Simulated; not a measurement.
# Gd4Ge4Ti4, r2SCAN +U: a self-consistent calculation at fixed positions

Program: an electronic-structure code (development build), plane waves with its own PAW datasets. The cell matches entry 1522160 of the Crystallography Open Database, at 0.975 times its volume per atom.

## Input

Lengths are in Å, energies in eV and positions fractional. Keys for the starting density, mixing and convergence are left out.

```yaml
crystal:
  lattice:
    - [0.0, 0.0, 15.34605405]
    - [4.03311159, 0.0, 0.0]
    - [0.0, 4.03311159, 0.0]
  atoms:
    - { symbol: Gd, position: [0.3252, 0.0, 0.0], spin: 7.0 }
    - { symbol: Gd, position: [0.8252, 0.5, 0.5], spin: 7.0 }
    - { symbol: Gd, position: [0.1748, 0.5, 0.5], spin: 7.0 }
    - { symbol: Gd, position: [0.6748, 0.0, 0.0], spin: 7.0 }
    - { symbol: Ge, position: [0.1214, 0.0, 0.0] }
    - { symbol: Ge, position: [0.6214, 0.5, 0.5] }
    - { symbol: Ge, position: [0.3786, 0.5, 0.5] }
    - { symbol: Ge, position: [0.8786, 0.0, 0.0] }
    - { symbol: Ti, position: [0.0, 0.5, 0.0], spin: 1.0 }
    - { symbol: Ti, position: [0.5, 0.0, 0.5], spin: 1.0 }
    - { symbol: Ti, position: [0.0, 0.0, 0.5], spin: 1.0 }
    - { symbol: Ti, position: [0.5, 0.5, 0.0], spin: 1.0 }
kpoints:
  mp_grid: { grid: [2, 5, 5], shift: [0.0, 0.5, 0.5] }
magnetization:
  spin_polarized: true
scf:
  occupations: { method: fermi_dirac, width: 0.0321 }
  lower_state_search: full
hamiltonian:
  pseudopotentials: { kind: paw }
  xc: r2scan
  hubbard:
    projectors: all-electron-ortho-atomic
    sites:
      - { species: Gd, l: f, u_eff: 5.08 }
      - { species: Ti, l: d, u_eff: 6.22 }
basis:
  ecutwfc: 500
```

## Result

- Free energy: -64606.7730 eV per cell, -5383.8978 eV per atom (its zero depends on the PAW datasets)
- Energy extrapolated to zero smearing: -64606.7674 eV per cell
- Valence electrons: 176
- k-points at the start of the run: 26 (the crystal's symmetry wasn't imposed)
- Spin: collinear
- Total spin moment of the cell: about 31.6 μB

Electrons near each atom are the smooth valence density's integral over a sphere (radii in Å: Gd 1.40, Ge 1.40, Ti 1.40). The spheres may overlap, only waves up to 11 Å⁻¹ are summed, and the values aren't ionic charges. The spin moments are the program's own, from other spheres that don't overlap.

| Atom | Electrons | Spin moment, μB |
|---|---|---|
| Gd 1 | 15.74 | 7.32 |
| Gd 2 | 15.74 | 7.32 |
| Gd 3 | 15.74 | 7.32 |
| Gd 4 | 15.74 | 7.32 |
| Ge 5 | 13.33 | -0.09 |
| Ge 6 | 13.33 | -0.09 |
| Ge 7 | 13.33 | -0.09 |
| Ge 8 | 13.33 | -0.09 |
| Ti 9 | 10.88 | 1.57 |
| Ti 10 | 10.88 | -1.54 |
| Ti 11 | 10.88 | -1.54 |
| Ti 12 | 10.88 | 1.57 |

Long-wave Fourier components of the smooth valence density, as its integral over the cell times exp(-iG·r), in electrons:

| h k l | d, Å | Re | Im |
|---|---|---|---|
| 2 0 0 | 7.673 | 8.02 | 0.00 |
| 0 0 1 | 4.033 | 0.07 | 0.00 |
| 0 1 0 | 4.033 | -0.07 | 0.00 |
| 1 0 1 | 3.901 | 9.31 | 0.00 |
| 1 0 -1 | 3.901 | 9.31 | 0.00 |
| 1 1 0 | 3.901 | 9.31 | 0.00 |
| 1 -1 0 | 3.901 | 9.31 | 0.00 |
| 4 0 0 | 3.837 | -25.5 | 0.00 |
| 2 0 1 | 3.570 | -0.03 | 0.00 |
| 2 0 -1 | 3.570 | -0.03 | 0.00 |
| 2 1 0 | 3.570 | 0.03 | 0.00 |
| 2 -1 0 | 3.570 | 0.03 | 0.00 |
| 3 0 1 | 3.167 | 16.3 | 0.00 |
| 3 0 -1 | 3.167 | 16.3 | 0.00 |

This state isn't known to be the ground state.
